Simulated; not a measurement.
# SnTl2As2S6, RPBE: a self-consistent calculation at fixed positions

Program: an electronic-structure code (development build), plane waves with its own PAW datasets. The cell is strained, with displaced atoms. It was generated, and needn't be a real material.

## Input

Lengths are in Å, energies in eV and positions fractional. Keys for the starting density, mixing and convergence are left out.

```yaml
crystal:
  lattice:
    - [6.742844, 0.088213, 0.04507]
    - [-3.295027, 5.860362, -0.083357]
    - [0.048335, -0.07532, 7.29745]
  atoms:
    - { symbol: Sn, position: [0.001545, 0.006579, 0.989018] }
    - { symbol: Tl, position: [0.341778, 0.66215, 0.391958] }
    - { symbol: Tl, position: [0.655734, 0.319174, 0.627219] }
    - { symbol: As, position: [0.345512, 0.68821, 0.935813] }
    - { symbol: As, position: [0.684383, 0.332543, 0.061114] }
    - { symbol: S, position: [0.211234, 0.327695, 0.769337] }
    - { symbol: S, position: [0.689574, 0.881316, 0.744556] }
    - { symbol: S, position: [0.134284, 0.792304, 0.753672] }
    - { symbol: S, position: [0.800384, 0.674771, 0.208566] }
    - { symbol: S, position: [0.342349, 0.157982, 0.263611] }
    - { symbol: S, position: [0.836068, 0.208614, 0.241713] }
kpoints:
  mp_grid: { grid: [3, 3, 3], shift: [0.0, 0.0, 0.0] }
magnetization:
  spin_polarized: false
scf:
  occupations: { method: tetrahedron }
  lower_state_search: "off"
hamiltonian:
  pseudopotentials: { kind: paw }
  xc: rpbe
basis:
  ecutwfc: 420
```

## Result

- Free energy: -44110.6490 eV per cell, -4010.0590 eV per atom (its zero depends on the PAW datasets)
- Valence electrons: 106
- k-points at the start of the run: 14
- Spin: not polarised

Electrons near each atom are the smooth valence density's integral over a sphere (radii in Å: Sn 1.40, Tl 1.40, As 1.40, S 1.32). The spheres may overlap, only waves up to 11 Å⁻¹ are summed, and the values aren't ionic charges.

| Atom | Electrons |
|---|---|
| Sn 1 | 12.11 |
| Tl 2 | 11.12 |
| Tl 3 | 11.15 |
| As 4 | 13.84 |
| As 5 | 14.18 |
| S 6 | 5.24 |
| S 7 | 5.22 |
| S 8 | 5.28 |
| S 9 | 5.30 |
| S 10 | 5.15 |
| S 11 | 5.43 |

Long-wave Fourier components of the smooth valence density, as the integral over the cell of the density times exp(-iG·r), in electrons:

| h k l | d, Å | Re | Im |
|---|---|---|---|
| 0 0 1 | 7.296 | 22.7 | 2.23 |
| 1 0 0 | 5.921 | -8.88 | 1.89 |
| 0 1 0 | 5.902 | -5.65 | -1.13 |
| 1 -1 0 | 5.788 | -8.77 | 0.53 |
| 0 1 -1 | 4.636 | 10.8 | -1.72 |
| 1 0 1 | 4.601 | 13.0 | 3.01 |
| 1 0 -1 | 4.594 | 3.75 | 2.13 |
| 1 -1 1 | 4.584 | 1.74 | -0.04 |
| 0 1 1 | 4.542 | 2.23 | 2.55 |
| 1 -1 -1 | 4.487 | 8.25 | -1.05 |
| 0 0 2 | 3.648 | 6.12 | 0.65 |
| 1 1 0 | 3.438 | 39.2 | -0.61 |
| 2 -1 0 | 3.370 | 38.1 | -4.12 |
| 1 -2 0 | 3.360 | 39.2 | 0.12 |

This state isn't known to be the ground state.
